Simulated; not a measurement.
# RhLa, PBE0: a self-consistent calculation at fixed positions

Program: an electronic-structure code (development build), plane waves with its own PAW datasets. The cell is a known structure type with other elements put in, then strained and with its atoms displaced. It was generated, and needn't be a real material.

## Input

Lengths are in Å, energies in eV and positions fractional. Keys for the starting density, mixing and convergence are left out.

```yaml
crystal:
  lattice:
    - [3.552639, -0.117521, -0.000756]
    - [-0.117521, 3.436199, 0.032322]
    - [-0.000756, 0.032322, 3.675472]
  atoms:
    - { symbol: Rh, position: [0.565306, 0.499553, 0.476133], spin: 1.0 }
    - { symbol: La, position: [0.037133, 0.973071, 0.026955] }
kpoints:
  mp_grid: { grid: [3, 3, 3], shift: [0, 0, 0] }
magnetization:
  spin_polarized: true
scf:
  occupations: { method: gaussian, width: 0.0835 }
hamiltonian:
  pseudopotentials: { kind: paw }
  xc: pbe0
basis:
  ecutwfc: 420
```

## Result

The hybrid ran on the mesh above. Its free energy and density were then corrected to a 5×5×5 mesh, by adding the change that a PBE run showed between the two meshes.

- Free energy: -12659.0147 eV per cell, -6329.5073 eV per atom (its zero depends on the PAW datasets)
- Valence electrons: 28
- k-points at the start of the run: 14
- Spin: collinear, with every site's spin moment under 0.01 μB

Electrons near each atom are the smooth valence density's integral over a sphere (radii in Å: Rh 1.40, La 1.40). The spheres may overlap, only waves up to 11 Å⁻¹ are summed, and the values aren't ionic charges.

| Atom | Electrons |
|---|---|
| Rh 1 | 16.33 |
| La 2 | 8.30 |

Long-wave Fourier components of the smooth valence density, as its integral over the cell times exp(-iG·r), in electrons:

| h k l | d, Å | Re | Im |
|---|---|---|---|
| 0 0 1 | 3.675 | -7.08 | -2.81 |
| 1 0 0 | 3.546 | -6.22 | 3.71 |
| 0 1 0 | 3.430 | -7.15 | 0.81 |
| 1 -1 0 | 2.553 | 11.1 | -4.84 |
| 1 0 1 | 2.553 | 11.5 | -3.48 |
| 1 0 -1 | 2.551 | 10.6 | -5.08 |
| 0 1 1 | 2.531 | 11.8 | 1.40 |
| 0 1 -1 | 2.485 | 11.4 | -0.44 |
| 1 1 0 | 2.387 | 10.2 | -3.55 |
| 1 -1 -1 | 2.110 | -4.35 | 3.42 |
| 1 -1 1 | 2.084 | -5.38 | 0.92 |
| 1 1 1 | 2.014 | -5.01 | 1.36 |
| 1 1 -1 | 1.990 | -4.13 | 3.61 |
| 0 0 2 | 1.837 | 6.34 | 1.41 |

This state isn't known to be the ground state.
